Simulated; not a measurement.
# Br8Nb2, PBEsol: a self-consistent calculation at fixed positions

Program: an electronic-structure code (development build), plane waves with its own PAW datasets. The cell is a known structure type with other elements put in, then strained and with its atoms displaced. It was generated, and needn't be a real material.

## Input

Lengths are in Å, energies in eV and positions fractional. Keys for the starting density, mixing and convergence are left out.

```yaml
crystal:
  lattice:
    - [-4.174035, 4.353369, 3.882082]
    - [4.029685, -4.376787, 3.747973]
    - [4.376271, 4.579023, -3.908053]
  atoms:
    - { symbol: Br, position: [0.346066, 0.817435, 0.57038] }
    - { symbol: Br, position: [0.792096, 0.735572, 0.437207] }
    - { symbol: Br, position: [0.750788, 0.789324, 0.945782] }
    - { symbol: Br, position: [0.805613, 0.378943, 0.07663] }
    - { symbol: Br, position: [0.636836, 0.175893, 0.43558] }
    - { symbol: Br, position: [0.230233, 0.659451, 0.963553] }
    - { symbol: Br, position: [0.262724, 0.198316, 0.064406] }
    - { symbol: Br, position: [0.204328, 0.268365, 0.555739] }
    - { symbol: Nb, position: [0.114779, 0.881768, 0.234901] }
    - { symbol: Nb, position: [0.868886, 0.09143, 0.746709] }
kpoints:
  mp_grid: { grid: [3, 3, 3], shift: [0.0, 0.0, 0.5] }
magnetization:
  spin_polarized: false
scf:
  occupations: { method: fermi_dirac }
  lower_state_search: "off"
hamiltonian:
  pseudopotentials: { kind: paw }
  xc: pbesol
basis:
  ecutwfc: 420
```

## Result

- Free energy: -30888.2456 eV per cell, -3088.8246 eV per atom (its zero depends on the PAW datasets)
- Energy extrapolated to zero smearing: -30888.0890 eV per cell
- Valence electrons: 82
- k-points at the start of the run: 14
- Spin: not polarised

Electrons near each atom are the smooth valence density's integral over a sphere (radii in Å: Br 1.40, Nb 1.40). The spheres may overlap, only waves up to 11 Å⁻¹ are summed, and the values aren't ionic charges.

| Atom | Electrons |
|---|---|
| Br 1 | 5.97 |
| Br 2 | 6.06 |
| Br 3 | 6.04 |
| Br 4 | 6.01 |
| Br 5 | 5.98 |
| Br 6 | 6.01 |
| Br 7 | 6.00 |
| Br 8 | 6.01 |
| Nb 9 | 10.94 |
| Nb 10 | 10.87 |

Long-wave Fourier components of the smooth valence density, as its integral over the cell times exp(-iG·r), in electrons:

| h k l | d, Å | Re | Im |
|---|---|---|---|
| 0 0 1 | 6.262 | 0.94 | -1.69 |
| 1 -1 0 | 5.978 | 2.79 | -1.16 |
| 0 1 -1 | 5.811 | -12.2 | 0.23 |
| 1 0 0 | 5.785 | 13.4 | 0.12 |
| 1 0 -1 | 5.754 | 13.3 | 0.12 |
| 0 1 0 | 5.541 | 15.9 | 2.39 |
| 1 -1 1 | 4.462 | -21.7 | -0.54 |
| 1 -1 -1 | 4.197 | 22.0 | -2.49 |
| 1 1 -1 | 3.813 | 3.32 | -1.45 |
| 0 1 -2 | 3.588 | -5.11 | 0.69 |
| 1 0 1 | 3.523 | -2.11 | -1.69 |
| 1 0 -2 | 3.502 | -1.24 | 0.24 |
| 2 -1 0 | 3.467 | -0.20 | 0.62 |
| 1 -2 1 | 3.430 | -3.31 | 0.00 |

This state isn't known to be the ground state.
